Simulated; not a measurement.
# O6B2Sc2, PBE: a self-consistent calculation at fixed positions

Program: an electronic-structure code (development build), plane waves with its own PAW datasets. The cell is a crystal's, with a point defect. It was generated, and needn't be a real material.

## Input

Lengths are in Å, energies in eV and positions fractional. Keys for the starting density, mixing and convergence are left out.

```yaml
crystal:
  lattice:
    - [4.662883, 0.073124, -0.066009]
    - [-2.268114, 3.979335, 0.047527]
    - [-2.381058, 1.320038, 5.027615]
  atoms:
    - { symbol: O, position: [0.971901, 0.7758, 0.756532] }
    - { symbol: O, position: [0.254757, 0.467467, 0.748899] }
    - { symbol: O, position: [0.547333, 0.069555, 0.770747] }
    - { symbol: O, position: [0.03191, 0.261363, 0.277949] }
    - { symbol: O, position: [0.75016, 0.564851, 0.260509] }
    - { symbol: B, position: [0.482223, 0.950144, 0.247098] }
    - { symbol: B, position: [0.256302, 0.75393, 0.756066] }
    - { symbol: O, position: [0.75063, 0.228042, 0.256782] }
    - { symbol: Sc, position: [0.010485, 0.995048, 0.007557] }
    - { symbol: Sc, position: [0.470845, 0.50229, 0.513304] }
kpoints:
  mp_grid: { grid: [5, 5, 4], shift: [0.5, 0.5, 0.0] }
magnetization:
  spin_polarized: false
scf:
  occupations: { method: fermi_dirac }
  lower_state_search: "off"
hamiltonian:
  pseudopotentials: { kind: paw }
  xc: pbe
basis:
  ecutwfc: 420
```

## Result

- Free energy: -7985.9099 eV per cell, -798.5910 eV per atom (its zero depends on the PAW datasets)
- Energy extrapolated to zero smearing: -7985.9029 eV per cell
- Valence electrons: 64
- k-points at the start of the run: 51
- Spin: not polarised

Electrons near each atom are the smooth valence density's integral over a sphere (radii in Å: O 0.95, B 1.15, Sc 1.40). The spheres may overlap, only waves up to 11 Å⁻¹ are summed, and the values aren't ionic charges.

| Atom | Electrons |
|---|---|
| O 1 | 5.94 |
| O 2 | 6.01 |
| O 3 | 5.90 |
| O 4 | 6.28 |
| O 5 | 5.69 |
| B 6 | 4.25 |
| B 7 | 5.35 |
| O 8 | 6.48 |
| Sc 9 | 10.20 |
| Sc 10 | 10.58 |

Long-wave Fourier components of the smooth valence density, as the integral over the cell of the density times exp(-iG·r), in electrons:

| h k l | d, Å | Re | Im |
|---|---|---|---|
| 0 0 1 | 4.988 | -0.52 | 0.52 |
| 1 0 0 | 3.921 | 2.93 | 2.22 |
| 1 -1 -1 | 3.870 | -2.27 | -3.54 |
| 0 1 0 | 3.870 | -2.01 | -3.04 |
| 1 0 -1 | 3.619 | 0.60 | 4.48 |
| 0 1 1 | 3.549 | 5.51 | 2.98 |
| 1 -1 0 | 3.471 | 6.85 | 1.41 |
| 1 -1 -2 | 2.764 | 17.5 | 2.61 |
| 1 0 1 | 2.731 | 20.7 | -2.83 |
| 0 1 -1 | 2.726 | 20.6 | -1.02 |
| 0 0 2 | 2.494 | -14.2 | 2.08 |
| 1 0 -2 | 2.439 | -1.21 | -5.63 |
| 0 1 2 | 2.409 | 3.26 | 3.87 |
| 1 -1 1 | 2.359 | 0.71 | -1.91 |

This state isn't known to be the ground state.
